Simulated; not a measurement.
# PdSr2O3, LDA with spin-orbit coupling: a self-consistent calculation at fixed positions

Program: an electronic-structure code (development build), plane waves with its own PAW datasets. The cell is strained, with displaced atoms. It was generated, and needn't be a real material.

## Input

Lengths are in Å, energies in eV and positions fractional. Keys for the starting density, mixing and convergence are left out.

```yaml
crystal:
  lattice:
    - [0.001744, 4.012041, -0.006438]
    - [3.542121, 0.001548, -0.006475]
    - [1.783696, 2.017175, -6.481253]
  atoms:
    - { symbol: Pd, position: [0.469129, 0.988938, 0.010066], spin: 1, spin_axis: [0.25415, 0.28741, -0.92347] }
    - { symbol: Sr, position: [0.132252, 0.629115, 0.71403] }
    - { symbol: Sr, position: [0.791634, 0.378507, 0.350354] }
    - { symbol: O, position: [0.301904, 0.811764, 0.319957] }
    - { symbol: O, position: [0.669153, 0.171104, 0.68155] }
    - { symbol: O, position: [0.990016, 0.98356, 0.982871] }
kpoints:
  mp_grid: { grid: [5, 5, 3], shift: [0.0, 0.0, 0.0] }
magnetization:
  noncollinear: true
  spin_orbit: true
scf:
  occupations: { method: cold, width: 0.0267 }
hamiltonian:
  pseudopotentials: { kind: paw_fr }
  xc: lda
basis:
  ecutwfc: 420
```

## Result

- Free energy: -15406.9771 eV per cell, -2567.8295 eV per atom (its zero depends on the PAW datasets)
- Energy extrapolated to zero smearing: -15406.9771 eV per cell
- Valence electrons: 56
- k-points at the start of the run: 75
- Spin: spinor wavefunctions, with every site's spin moment under 0.01 μB

Electrons near each atom are the smooth valence density's integral over a sphere (radii in Å: Pd 1.40, Sr 1.40, O 0.95). The spheres may overlap, only waves up to 11 Å⁻¹ are summed, and the values aren't ionic charges.

| Atom | Electrons |
|---|---|
| Pd 1 | 17.56 |
| Sr 2 | 8.16 |
| Sr 3 | 8.24 |
| O 4 | 5.60 |
| O 5 | 5.63 |
| O 6 | 5.65 |

Long-wave Fourier components of the smooth valence density, as the integral over the cell of the density times exp(-iG·r), in electrons:

| h k l | d, Å | Re | Im |
|---|---|---|---|
| 0 0 1 | 6.475 | 10.4 | 0.98 |
| 1 0 1 | 3.836 | -7.99 | -1.21 |
| 1 0 0 | 3.829 | -6.74 | -1.31 |
| 0 1 1 | 3.420 | 19.8 | 2.29 |
| 0 1 0 | 3.413 | 13.8 | 1.74 |
| 0 0 2 | 3.237 | 4.49 | 2.15 |
| 1 0 2 | 2.943 | -7.34 | 2.63 |
| 1 0 -1 | 2.934 | -5.93 | -6.15 |
| 0 1 2 | 2.743 | 14.0 | -3.09 |
| 0 1 -1 | 2.733 | 13.9 | 2.24 |
| 1 1 1 | 2.656 | -21.9 | -2.14 |
| 1 -1 0 | 2.654 | -21.8 | -3.76 |
| 1 1 2 | 2.462 | -0.92 | -0.41 |
| 1 -1 -1 | 2.456 | 1.97 | -0.15 |

This state isn't known to be the ground state.
